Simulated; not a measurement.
# Te8Li16, r2SCAN: a self-consistent calculation at fixed positions

Program: an electronic-structure code (development build), plane waves with its own PAW datasets. The cell is a slab in vacuum. It was generated, and needn't be a real material.

## Input

Lengths are in Å, energies in eV and positions fractional. Keys for the starting density, mixing and convergence are left out.

```yaml
crystal:
  lattice:
    - [4.594466, 0.0, 0.0]
    - [2.248454, 4.02259, 0.0]
    - [0.0, 0.0, 40.344108]
  atoms:
    - { symbol: Te, position: [0.177399, 0.154706, 0.044793] }
    - { symbol: Te, position: [0.494899, 0.435984, 0.135995] }
    - { symbol: Te, position: [0.802636, 0.808771, 0.232221] }
    - { symbol: Te, position: [0.166923, 0.140993, 0.322447] }
    - { symbol: Te, position: [0.455475, 0.455839, 0.413033] }
    - { symbol: Te, position: [0.83481, 0.769977, 0.507098] }
    - { symbol: Te, position: [0.153802, 0.109691, 0.600948] }
    - { symbol: Te, position: [0.488044, 0.405619, 0.689431] }
    - { symbol: Li, position: [0.50367, 0.50146, 0.067506] }
    - { symbol: Li, position: [0.82891, 0.791514, 0.15884] }
    - { symbol: Li, position: [0.153239, 0.11793, 0.250999] }
    - { symbol: Li, position: [0.500131, 0.439899, 0.342947] }
    - { symbol: Li, position: [0.785301, 0.758692, 0.438098] }
    - { symbol: Li, position: [0.154765, 0.062256, 0.530356] }
    - { symbol: Li, position: [0.476214, 0.421716, 0.620864] }
    - { symbol: Li, position: [0.823922, 0.719365, 0.716683] }
    - { symbol: Li, position: [0.834307, 0.843001, 0.022287] }
    - { symbol: Li, position: [0.196063, 0.150272, 0.113598] }
    - { symbol: Li, position: [0.493291, 0.49335, 0.206163] }
    - { symbol: Li, position: [0.829361, 0.776708, 0.300084] }
    - { symbol: Li, position: [0.174916, 0.097106, 0.391112] }
    - { symbol: Li, position: [0.452415, 0.452541, 0.486274] }
    - { symbol: Li, position: [0.807532, 0.755979, 0.576892] }
    - { symbol: Li, position: [0.132219, 0.09355, 0.667337] }
kpoints:
  mp_grid: { grid: [5, 5, 1], shift: [0.5, 0.0, 0.0] }
magnetization:
  spin_polarized: false
scf:
  occupations: { method: fermi_dirac }
  lower_state_search: "off"
hamiltonian:
  pseudopotentials: { kind: paw }
  xc: r2scan
basis:
  ecutwfc: 500
```

## Result

- Free energy: -59268.1016 eV per cell, -2469.5042 eV per atom (its zero depends on the PAW datasets)
- Energy extrapolated to zero smearing: -59268.1016 eV per cell
- Valence electrons: 176
- k-points at the start of the run: 13
- Spin: not polarised

Electrons near each atom are the smooth valence density's integral over a sphere (radii in Å: Te 1.40, Li 1.40). The spheres may overlap, only waves up to 11 Å⁻¹ are summed, and the values aren't ionic charges.

| Atom | Electrons |
|---|---|
| Te 1 | 14.25 |
| Te 2 | 14.28 |
| Te 3 | 14.27 |
| Te 4 | 14.28 |
| Te 5 | 14.26 |
| Te 6 | 14.28 |
| Te 7 | 14.28 |
| Te 8 | 14.24 |
| Li 9 | 2.62 |
| Li 10 | 2.57 |
| Li 11 | 2.63 |
| Li 12 | 2.64 |
| Li 13 | 2.59 |
| Li 14 | 2.62 |
| Li 15 | 2.67 |
| Li 16 | 2.42 |
| Li 17 | 2.49 |
| Li 18 | 2.71 |
| Li 19 | 2.58 |
| Li 20 | 2.64 |
| Li 21 | 2.64 |
| Li 22 | 2.61 |
| Li 23 | 2.60 |
| Li 24 | 2.66 |

Long-wave Fourier components of the smooth valence density, as its integral over the cell times exp(-iG·r), in electrons:

| h k l | d, Å | Re | Im |
|---|---|---|---|
| 0 0 1 | 40.344 | -37.9 | -41.0 |
| 0 0 2 | 20.172 | 3.31 | -38.9 |
| 0 0 3 | 13.448 | 15.6 | -9.98 |
| 0 0 4 | 10.086 | -4.45 | -2.12 |
| 0 0 5 | 8.069 | -9.25 | -14.6 |
| 0 0 6 | 6.724 | 4.47 | -15.3 |
| 0 0 7 | 5.763 | 6.13 | -1.87 |
| 0 0 8 | 5.043 | -1.42 | -3.94 |
| 0 0 9 | 4.483 | -9.29 | -22.1 |
| 0 0 10 | 4.034 | 18.6 | -45.1 |
| 0 1 0 | 4.023 | -3.02 | -14.9 |
| 1 0 0 | 4.011 | -7.05 | -12.3 |
| 0 1 1 | 4.003 | 5.40 | -8.69 |
| 0 1 -1 | 4.003 | -3.52 | -5.08 |

This state isn't known to be the ground state.
